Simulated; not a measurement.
# ScRbTe2, r2SCAN: a self-consistent calculation at fixed positions

Program: an electronic-structure code (development build), plane waves with its own PAW datasets. The cell is disordered. It was generated, and needn't be a real material.

## Input

Lengths are in Å, energies in eV and positions fractional. Keys for the starting density, mixing and convergence are left out.

```yaml
crystal:
  lattice:
    - [5.106611, 0.098155, 0.102509]
    - [0.560613, 5.651967, -0.41171]
    - [-0.781473, 0.235685, 5.015381]
  atoms:
    - { symbol: Sc, position: [0.165536, 0.785112, 0.714058] }
    - { symbol: Rb, position: [0.603111, 0.960784, 0.263813] }
    - { symbol: Te, position: [0.209377, 0.479845, 0.20549] }
    - { symbol: Te, position: [0.734748, 0.381906, 0.84203] }
kpoints:
  mp_grid: { grid: [4, 3, 4], shift: [0.5, 0.0, 0.5] }
magnetization:
  spin_polarized: false
scf:
  occupations: { method: fermi_dirac }
  lower_state_search: "off"
hamiltonian:
  pseudopotentials: { kind: paw }
  xc: r2scan
basis:
  ecutwfc: 500
```

## Result

- Free energy: -19408.9328 eV per cell, -4852.2332 eV per atom (its zero depends on the PAW datasets)
- Energy extrapolated to zero smearing: -19408.8627 eV per cell
- Valence electrons: 52
- k-points at the start of the run: 24
- Spin: not polarised

Electrons near each atom are the smooth valence density's integral over a sphere (radii in Å: Sc 1.40, Rb 1.40, Te 1.40). The spheres may overlap, only waves up to 11 Å⁻¹ are summed, and the values aren't ionic charges.

| Atom | Electrons |
|---|---|
| Sc 1 | 9.26 |
| Rb 2 | 7.51 |
| Te 3 | 14.12 |
| Te 4 | 14.05 |

Long-wave Fourier components of the smooth valence density, as its integral over the cell times exp(-iG·r), in electrons:

| h k l | d, Å | Re | Im |
|---|---|---|---|
| 0 1 0 | 5.654 | -14.9 | -0.47 |
| 0 0 1 | 5.035 | 8.15 | 0.22 |
| 1 0 0 | 5.032 | 1.14 | -3.02 |
| 1 1 0 | 3.986 | 6.44 | 7.59 |
| 1 0 -1 | 3.814 | 10.1 | 0.00 |
| 0 1 -1 | 3.808 | -7.62 | -6.42 |
| 0 1 1 | 3.713 | -8.85 | -5.94 |
| 1 -1 0 | 3.566 | -16.3 | 1.25 |
| 1 0 1 | 3.349 | -9.98 | 7.67 |
| 1 1 -1 | 3.326 | -12.5 | -22.3 |
| 1 -1 -1 | 3.020 | -24.8 | 4.59 |
| 1 1 1 | 2.957 | 15.1 | 17.0 |
| 0 2 0 | 2.827 | 7.05 | 15.2 |
| 1 -1 1 | 2.812 | 19.1 | -6.00 |

This state isn't known to be the ground state.
